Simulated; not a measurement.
# AgSi6, r2SCAN: a self-consistent calculation at fixed positions

Program: an electronic-structure code (development build), plane waves with its own PAW datasets. The cell is disordered. It was generated, and needn't be a real material.

## Input

Lengths are in Å, energies in eV and positions fractional. Keys for the starting density, mixing and convergence are left out.

```yaml
crystal:
  lattice:
    - [4.600696, 0.382406, -0.250722]
    - [0.546951, 5.792966, -0.121661]
    - [1.681056, 0.198336, 4.341305]
  atoms:
    - { symbol: Ag, position: [0.957499, 0.887755, 0.376798] }
    - { symbol: Si, position: [0.237021, 0.050679, 0.74768] }
    - { symbol: Si, position: [0.096007, 0.330321, 0.247249] }
    - { symbol: Si, position: [0.019063, 0.523214, 0.77134] }
    - { symbol: Si, position: [0.567346, 0.565014, 0.484538] }
    - { symbol: Si, position: [0.577264, 0.833458, 0.039811] }
    - { symbol: Si, position: [0.652775, 0.236837, 0.840915] }
kpoints:
  mp_grid: { grid: [4, 3, 4], shift: [0.0, 0.5, 0.5] }
magnetization:
  spin_polarized: false
scf:
  occupations: { method: fermi_dirac }
  lower_state_search: "off"
hamiltonian:
  pseudopotentials: { kind: paw }
  xc: r2scan
basis:
  ecutwfc: 500
```

## Result

- Free energy: -11433.5716 eV per cell, -1633.3674 eV per atom (its zero depends on the PAW datasets)
- Energy extrapolated to zero smearing: -11433.5222 eV per cell
- Valence electrons: 43
- k-points at the start of the run: 24
- Spin: not polarised

Electrons near each atom are the smooth valence density's integral over a sphere (radii in Å: Ag 1.40, Si 1.40). The spheres may overlap, only waves up to 11 Å⁻¹ are summed, and the values aren't ionic charges.

| Atom | Electrons |
|---|---|
| Ag 1 | 18.14 |
| Si 2 | 3.23 |
| Si 3 | 3.25 |
| Si 4 | 3.42 |
| Si 5 | 3.30 |
| Si 6 | 3.32 |
| Si 7 | 3.39 |

Long-wave Fourier components of the smooth valence density, as its integral over the cell times exp(-iG·r), in electrons:

| h k l | d, Å | Re | Im |
|---|---|---|---|
| 0 1 0 | 5.728 | 10.4 | 8.69 |
| 0 0 1 | 4.427 | -9.62 | -7.56 |
| 1 0 0 | 4.330 | 13.8 | 4.10 |
| 1 1 0 | 3.772 | 5.52 | 8.87 |
| 1 0 1 | 3.719 | -7.42 | -11.5 |
| 0 1 1 | 3.506 | 1.30 | -13.3 |
| 0 1 -1 | 3.500 | -12.6 | 0.13 |
| 1 1 1 | 3.350 | -0.03 | -11.9 |
| 1 -1 0 | 3.205 | 11.4 | -4.96 |
| 1 -1 1 | 2.930 | -10.8 | -4.85 |
| 0 2 0 | 2.864 | 2.31 | 12.0 |
| 1 0 -1 | 2.708 | -10.3 | 5.96 |
| 1 2 0 | 2.598 | -0.64 | 10.6 |
| 1 1 -1 | 2.553 | -11.3 | -2.11 |

This state isn't known to be the ground state.
